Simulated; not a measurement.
# Bi2InHo, a composed functional: a self-consistent calculation at fixed positions

Program: an electronic-structure code (development build), plane waves with its own PAW datasets. The cell is a known structure type with other elements put in, then strained and with its atoms displaced. It was generated, and needn't be a real material.

## Input

Lengths are in Å, energies in eV and positions fractional. Keys for the starting density, mixing and convergence are left out.

```yaml
crystal:
  lattice:
    - [0.010728, 3.569159, 3.682406]
    - [3.822928, -0.025776, 3.71891]
    - [3.758, 3.540736, 0.039151]
  atoms:
    - { symbol: Bi, position: [0.284492, 0.197751, 0.247491] }
    - { symbol: Bi, position: [0.777696, 0.695014, 0.791614] }
    - { symbol: In, position: [0.975904, 0.976397, 0.008413] }
    - { symbol: Ho, position: [0.515377, 0.480646, 0.517747] }
kpoints:
  mp_grid: { grid: [4, 4, 4], shift: [0.5, 0.0, 0.0] }
magnetization:
  spin_polarized: false
scf:
  occupations: { method: fermi_dirac, width: 0.061 }
  lower_state_search: "off"
hamiltonian:
  pseudopotentials: { kind: paw }
  xc: { exchange: rpw86, correlation: lda }
basis:
  ecutwfc: 420
```

## Result

- Free energy: -42322.1983 eV per cell, -10580.5496 eV per atom (its zero depends on the PAW datasets)
- Energy extrapolated to zero smearing: -42322.0957 eV per cell
- Valence electrons: 64
- k-points at the start of the run: 32
- Spin: not polarised

Electrons near each atom are the smooth valence density's integral over a sphere (radii in Å: Bi 1.40, In 1.40, Ho 1.40). The spheres may overlap, only waves up to 11 Å⁻¹ are summed, and the values aren't ionic charges.

| Atom | Electrons |
|---|---|
| Bi 1 | 13.09 |
| Bi 2 | 13.08 |
| In 3 | 11.59 |
| Ho 4 | 19.12 |

Long-wave Fourier components of the smooth valence density, as its integral over the cell times exp(-iG·r), in electrons:

| h k l | d, Å | Re | Im |
|---|---|---|---|
| 0 1 0 | 4.291 | -6.97 | -0.60 |
| 1 1 1 | 4.251 | -9.33 | 3.75 |
| 1 0 0 | 4.237 | -7.25 | 3.09 |
| 0 0 1 | 4.193 | -3.76 | 0.94 |
| 0 1 1 | 3.784 | 5.52 | -3.15 |
| 1 1 0 | 3.680 | 4.78 | 0.26 |
| 1 0 1 | 3.567 | 5.70 | 3.58 |
| 1 2 1 | 2.666 | 31.7 | 7.81 |
| 1 -1 0 | 2.615 | 30.3 | -9.47 |
| 1 0 -1 | 2.612 | 31.9 | 0.56 |
| 1 1 2 | 2.577 | 31.0 | -2.47 |
| 2 1 1 | 2.563 | 30.8 | -1.99 |
| 0 1 -1 | 2.560 | 29.7 | 9.80 |
| 0 2 1 | 2.286 | -6.47 | -0.79 |

This state isn't known to be the ground state.
